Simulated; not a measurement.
# Lu2Si2Au2, r2SCAN: a self-consistent calculation at fixed positions

Program: an electronic-structure code (development build), plane waves with its own PAW datasets. The cell is strained, with displaced atoms. It was generated, and needn't be a real material.

## Input

Lengths are in Å, energies in eV and positions fractional. Keys for the starting density, mixing and convergence are left out.

```yaml
crystal:
  lattice:
    - [2.120062, 3.726314, 0.08326]
    - [-2.070612, 3.697765, -0.011529]
    - [0.158856, 0.069405, 7.295982]
  atoms:
    - { symbol: Lu, position: [0.020013, 0.003769, 0.998588] }
    - { symbol: Lu, position: [0.957049, 0.048017, 0.489965] }
    - { symbol: Si, position: [0.331468, 0.325793, 0.296304] }
    - { symbol: Si, position: [0.320447, 0.277913, 0.684368] }
    - { symbol: Au, position: [0.607827, 0.746562, 0.201877] }
    - { symbol: Au, position: [0.700426, 0.611893, 0.792187] }
kpoints:
  mp_grid: { grid: [5, 5, 3], shift: [0.0, 0.5, 0.0] }
magnetization:
  spin_polarized: false
scf:
  occupations: { method: cold, width: 0.0169 }
  lower_state_search: "off"
hamiltonian:
  pseudopotentials: { kind: paw }
  xc: r2scan
basis:
  ecutwfc: 500
```

## Result

- Free energy: -57096.1910 eV per cell, -9516.0318 eV per atom (its zero depends on the PAW datasets)
- Energy extrapolated to zero smearing: -57096.1910 eV per cell
- Valence electrons: 96
- k-points at the start of the run: 38
- Spin: not polarised

Electrons near each atom are the smooth valence density's integral over a sphere (radii in Å: Lu 1.40, Si 1.40, Au 1.40). The spheres may overlap, only waves up to 11 Å⁻¹ are summed, and the values aren't ionic charges.

| Atom | Electrons |
|---|---|
| Lu 1 | 22.96 |
| Lu 2 | 23.01 |
| Si 3 | 3.76 |
| Si 4 | 3.58 |
| Au 5 | 18.25 |
| Au 6 | 18.17 |

Long-wave Fourier components of the smooth valence density, as the integral over the cell of the density times exp(-iG·r), in electrons:

| h k l | d, Å | Re | Im |
|---|---|---|---|
| 0 0 1 | 7.290 | 7.52 | -1.19 |
| 1 1 0 | 3.711 | 22.0 | -24.6 |
| 1 0 0 | 3.667 | 20.8 | 21.2 |
| 0 0 2 | 3.645 | 12.4 | 1.57 |
| 0 1 0 | 3.627 | 25.4 | 13.0 |
| 1 0 1 | 3.341 | -6.83 | 4.26 |
| 1 1 1 | 3.333 | -0.92 | -7.51 |
| 0 1 -1 | 3.286 | -5.45 | 21.4 |
| 1 1 -1 | 3.283 | -5.13 | -10.3 |
| 1 0 -1 | 3.215 | 0.80 | -5.49 |
| 0 1 1 | 3.210 | 2.41 | 2.13 |
| 1 0 2 | 2.649 | 38.8 | -5.40 |
| 1 1 2 | 2.625 | 40.6 | 15.3 |
| 0 1 -2 | 2.609 | 34.8 | -16.3 |

This state isn't known to be the ground state.
